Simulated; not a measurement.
# ZrRu, PBE: a self-consistent calculation at fixed positions

Program: an electronic-structure code (development build), plane waves with its own PAW datasets. The cell is a known structure type with other elements put in, at an estimated volume. It was generated, and needn't be a real material.

## Input

Lengths are in Å, energies in eV and positions fractional. Keys for the starting density, mixing and convergence are left out.

```yaml
crystal:
  lattice:
    - [3.208524, 0.0, 0.0]
    - [0.0, 3.208524, 0.0]
    - [0.0, 0.0, 3.208524]
  atoms:
    - { symbol: Zr, position: [0.5, 0.5, 0.5] }
    - { symbol: Ru, position: [0.0, 0.0, 0.0] }
kpoints:
  mp_grid: { grid: [6, 6, 6], shift: [0.0, 0.0, 0.0] }
magnetization:
  spin_polarized: false
scf:
  occupations: { method: fermi_dirac }
  lower_state_search: "off"
hamiltonian:
  pseudopotentials: { kind: paw }
  xc: pbe
basis:
  ecutwfc: 420
```

## Result

- Free energy: -10063.7243 eV per cell, -5031.8621 eV per atom (its zero depends on the PAW datasets)
- Energy extrapolated to zero smearing: -10063.7078 eV per cell
- Valence electrons: 28
- k-points at the start of the run: 20
- Spin: not polarised

Electrons near each atom are the smooth valence density's integral over a sphere (radii in Å: Zr 1.40, Ru 1.40). The spheres may overlap, only waves up to 11 Å⁻¹ are summed, and the values aren't ionic charges.

| Atom | Electrons |
|---|---|
| Zr 1 | 10.31 |
| Ru 2 | 15.33 |

Long-wave Fourier components of the smooth valence density, as its integral over the cell times exp(-iG·r), in electrons:

| h k l | d, Å | Re | Im |
|---|---|---|---|
| 0 0 1 | 3.208 | 3.87 | 0.00 |
| 0 1 0 | 3.208 | 3.87 | 0.00 |
| 1 0 0 | 3.208 | 3.87 | 0.00 |
| 0 1 1 | 2.269 | 11.0 | 0.00 |
| 0 1 -1 | 2.269 | 11.0 | 0.00 |
| 1 0 1 | 2.269 | 11.0 | 0.00 |
| 1 0 -1 | 2.269 | 11.0 | 0.00 |
| 1 1 0 | 2.269 | 11.0 | 0.00 |
| 1 -1 0 | 2.269 | 11.0 | 0.00 |
| 1 1 1 | 1.852 | 2.29 | 0.00 |
| 1 1 -1 | 1.852 | 2.29 | 0.00 |
| 1 -1 1 | 1.852 | 2.29 | 0.00 |
| 1 -1 -1 | 1.852 | 2.29 | 0.00 |
| 0 0 2 | 1.604 | 5.42 | 0.00 |

This state isn't known to be the ground state.
